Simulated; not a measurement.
# Mn4Ge4Ho4, PBE: a self-consistent calculation at fixed positions

Program: an electronic-structure code (development build), plane waves with its own PAW datasets. The cell matches entry 1533953 of the Crystallography Open Database, at 0.991 times its volume per atom.

## Input

Lengths are in Å, energies in eV and positions fractional. Keys for the starting density, mixing and convergence are left out.

```yaml
crystal:
  lattice:
    - [6.98376, 0.0, 0.0]
    - [0.0, 4.078014, 0.0]
    - [0.0, 0.0, 8.078275]
  atoms:
    - { symbol: Mn, position: [0.134, 0.25, 0.069] }
    - { symbol: Mn, position: [0.366, 0.75, 0.569] }
    - { symbol: Mn, position: [0.634, 0.25, 0.431] }
    - { symbol: Mn, position: [0.866, 0.75, 0.931] }
    - { symbol: Ge, position: [0.262, 0.25, 0.381] }
    - { symbol: Ge, position: [0.238, 0.75, 0.881] }
    - { symbol: Ge, position: [0.762, 0.25, 0.119] }
    - { symbol: Ge, position: [0.738, 0.75, 0.619] }
    - { symbol: Ho, position: [0.033, 0.25, 0.681] }
    - { symbol: Ho, position: [0.467, 0.75, 0.181] }
    - { symbol: Ho, position: [0.533, 0.25, 0.819] }
    - { symbol: Ho, position: [0.967, 0.75, 0.319] }
kpoints:
  mp_grid: { grid: [3, 5, 3], shift: [0.0, 0.0, 0.0] }
magnetization:
  spin_polarized: false
scf:
  occupations: { method: fermi_dirac }
  lower_state_search: "off"
hamiltonian:
  pseudopotentials: { kind: paw }
  xc: pbe
basis:
  ecutwfc: 420
```

## Result

- Free energy: -78045.3803 eV per cell, -6503.7817 eV per atom (its zero depends on the PAW datasets)
- Energy extrapolated to zero smearing: -78043.8710 eV per cell
- Valence electrons: 200
- k-points at the start of the run: 12
- Spin: not polarised

Electrons near each atom are the smooth valence density's integral over a sphere (radii in Å: Mn 1.40, Ge 1.40, Ho 1.40). The spheres may overlap, only waves up to 11 Å⁻¹ are summed, and the values aren't ionic charges.

| Atom | Electrons |
|---|---|
| Mn 1 | 14.35 |
| Mn 2 | 14.35 |
| Mn 3 | 14.35 |
| Mn 4 | 14.35 |
| Ge 5 | 13.10 |
| Ge 6 | 13.10 |
| Ge 7 | 13.10 |
| Ge 8 | 13.10 |
| Ho 9 | 19.00 |
| Ho 10 | 19.00 |
| Ho 11 | 19.00 |
| Ho 12 | 19.00 |

Long-wave Fourier components of the smooth valence density, as its integral over the cell times exp(-iG·r), in electrons:

| h k l | d, Å | Re | Im |
|---|---|---|---|
| 1 0 1 | 5.283 | 5.31 | 0.00 |
| 1 0 -1 | 5.283 | 5.31 | 0.00 |
| 0 0 2 | 4.039 | -6.87 | 0.00 |
| 0 1 1 | 3.640 | 6.72 | 0.00 |
| 0 1 -1 | 3.640 | -6.72 | 0.00 |
| 1 0 2 | 3.497 | 6.67 | 0.00 |
| 1 0 -2 | 3.497 | -6.67 | 0.00 |
| 2 0 0 | 3.492 | 7.89 | 0.00 |
| 1 1 1 | 3.228 | 5.00 | 0.00 |
| 1 1 -1 | 3.228 | 5.00 | 0.00 |
| 1 -1 1 | 3.228 | -5.00 | 0.00 |
| 1 -1 -1 | 3.228 | -5.00 | 0.00 |
| 2 0 1 | 3.205 | 6.82 | 0.00 |
| 2 0 -1 | 3.205 | -6.82 | 0.00 |

This state isn't known to be the ground state.
